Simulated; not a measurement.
# Pd8Dy4, PBE: a self-consistent calculation at fixed positions

Program: an electronic-structure code (development build), plane waves with its own PAW datasets. The cell is a known structure type with other elements put in, then strained and with its atoms displaced. It was generated, and needn't be a real material.

## Input

Lengths are in Å, energies in eV and positions fractional. Keys for the starting density, mixing and convergence are left out.

```yaml
crystal:
  lattice:
    - [5.384631, 0.007162, -0.008478]
    - [-2.686113, 4.67496, 0.017717]
    - [-0.013856, 0.025434, 8.809449]
  atoms:
    - { symbol: Pd, position: [0.024269, 0.00038, 0.968306] }
    - { symbol: Pd, position: [0.985192, 0.995868, 0.497025] }
    - { symbol: Dy, position: [0.335544, 0.662489, 0.068351] }
    - { symbol: Dy, position: [0.622747, 0.331042, 0.557521] }
    - { symbol: Dy, position: [0.342685, 0.695089, 0.458023] }
    - { symbol: Dy, position: [0.710059, 0.352885, 0.93059] }
    - { symbol: Pd, position: [0.798366, 0.596007, 0.267839] }
    - { symbol: Pd, position: [0.143257, 0.818975, 0.758239] }
    - { symbol: Pd, position: [0.243446, 0.12075, 0.239959] }
    - { symbol: Pd, position: [0.206388, 0.348148, 0.741118] }
    - { symbol: Pd, position: [0.808665, 0.166902, 0.26262] }
    - { symbol: Pd, position: [0.700453, 0.857235, 0.732161] }
kpoints:
  mp_grid: { grid: [4, 4, 2], shift: [0.5, 0.5, 0.0] }
magnetization:
  spin_polarized: false
scf:
  occupations: { method: fermi_dirac }
  lower_state_search: "off"
hamiltonian:
  pseudopotentials: { kind: paw }
  xc: pbe
basis:
  ecutwfc: 420
```

## Result

- Free energy: -98196.5592 eV per cell, -8183.0466 eV per atom (its zero depends on the PAW datasets)
- Energy extrapolated to zero smearing: -98194.9579 eV per cell
- Valence electrons: 224
- k-points at the start of the run: 16
- Spin: not polarised

Electrons near each atom are the smooth valence density's integral over a sphere (radii in Å: Pd 1.40, Dy 1.40). The spheres may overlap, only waves up to 11 Å⁻¹ are summed, and the values aren't ionic charges.

| Atom | Electrons |
|---|---|
| Pd 1 | 17.57 |
| Pd 2 | 17.53 |
| Dy 3 | 17.89 |
| Dy 4 | 18.02 |
| Dy 5 | 17.98 |
| Dy 6 | 17.94 |
| Pd 7 | 17.49 |
| Pd 8 | 17.61 |
| Pd 9 | 17.45 |
| Pd 10 | 17.48 |
| Pd 11 | 17.53 |
| Pd 12 | 17.56 |

Long-wave Fourier components of the smooth valence density, as its integral over the cell times exp(-iG·r), in electrons:

| h k l | d, Å | Re | Im |
|---|---|---|---|
| 0 0 1 | 8.809 | -6.10 | 4.93 |
| 0 1 0 | 4.678 | 11.4 | 0.61 |
| 1 0 0 | 4.672 | 16.2 | 0.06 |
| 1 -1 0 | 4.662 | 15.0 | -4.60 |
| 0 0 2 | 4.405 | -12.7 | 4.19 |
| 0 1 1 | 4.142 | -10.1 | -0.02 |
| 1 -1 -1 | 4.130 | -0.71 | -9.46 |
| 1 0 1 | 4.128 | 12.9 | -3.49 |
| 1 0 -1 | 4.128 | 1.80 | -5.28 |
| 0 1 -1 | 4.122 | 4.64 | -2.96 |
| 1 -1 1 | 4.111 | -6.81 | 5.17 |
| 0 1 2 | 3.216 | -3.66 | 8.17 |
| 1 -1 -2 | 3.211 | -17.0 | 4.36 |
| 1 0 2 | 3.205 | -21.9 | 10.1 |

This state isn't known to be the ground state.
